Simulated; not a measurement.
# Yb2In6, r2SCAN: a self-consistent calculation at fixed positions

Program: an electronic-structure code (development build), plane waves with its own PAW datasets. The cell is a known structure type with other elements put in, then strained and with its atoms displaced. It was generated, and needn't be a real material.

## Input

Lengths are in Å, energies in eV and positions fractional. Keys for the starting density, mixing and convergence are left out.

```yaml
crystal:
  lattice:
    - [4.481311, -0.013314, 0.093607]
    - [2.274781, -11.224271, 0.074657]
    - [-0.090758, 0.010537, -4.181701]
  atoms:
    - { symbol: Yb, position: [0.400807, 0.176765, 0.754134] }
    - { symbol: Yb, position: [0.595061, 0.839956, 0.26561] }
    - { symbol: In, position: [0.042574, 0.91675, 0.741852] }
    - { symbol: In, position: [0.961378, 0.080947, 0.250478] }
    - { symbol: In, position: [0.811946, 0.38423, 0.731573] }
    - { symbol: In, position: [0.181421, 0.613569, 0.269522] }
    - { symbol: In, position: [0.686305, 0.598465, 0.760746] }
    - { symbol: In, position: [0.305748, 0.378926, 0.265032] }
kpoints:
  mp_grid: { grid: [4, 2, 4], shift: [0.5, 0.5, 0.5] }
magnetization:
  spin_polarized: false
scf:
  occupations: { method: fermi_dirac }
hamiltonian:
  pseudopotentials: { kind: paw }
  xc: r2scan
basis:
  ecutwfc: 500
```

## Result

- Free energy: -61283.2111 eV per cell, -7660.4014 eV per atom (its zero depends on the PAW datasets)
- Energy extrapolated to zero smearing: -61283.0541 eV per cell
- Valence electrons: 126
- k-points at the start of the run: 16
- Spin: not polarised

Electrons near each atom are the smooth valence density's integral over a sphere (radii in Å: Yb 1.40, In 1.40). The spheres may overlap, only waves up to 11 Å⁻¹ are summed, and the values aren't ionic charges.

| Atom | Electrons |
|---|---|
| Yb 1 | 22.01 |
| Yb 2 | 21.97 |
| In 3 | 11.59 |
| In 4 | 11.57 |
| In 5 | 11.66 |
| In 6 | 11.52 |
| In 7 | 11.63 |
| In 8 | 11.60 |

Long-wave Fourier components of the smooth valence density, as the integral over the cell of the density times exp(-iG·r), in electrons:

| h k l | d, Å | Re | Im |
|---|---|---|---|
| 0 1 0 | 11.217 | 6.59 | -2.53 |
| 0 2 0 | 5.609 | -3.66 | 3.09 |
| 1 1 0 | 4.396 | -16.3 | 0.91 |
| 1 0 0 | 4.387 | -12.3 | -0.69 |
| 0 0 1 | 4.179 | -4.44 | 0.13 |
| 0 1 -1 | 3.922 | -23.2 | 1.25 |
| 0 1 1 | 3.910 | 24.3 | -3.80 |
| 1 2 0 | 3.852 | 10.1 | 2.29 |
| 1 -1 0 | 3.832 | 16.1 | -1.01 |
| 0 3 0 | 3.739 | -17.5 | 7.82 |
| 0 2 -1 | 3.359 | -14.9 | -2.22 |
| 0 2 1 | 3.343 | 15.1 | -4.81 |
| 1 3 0 | 3.179 | 32.7 | -7.14 |
| 1 -2 0 | 3.160 | 34.8 | 5.47 |

This state isn't known to be the ground state.
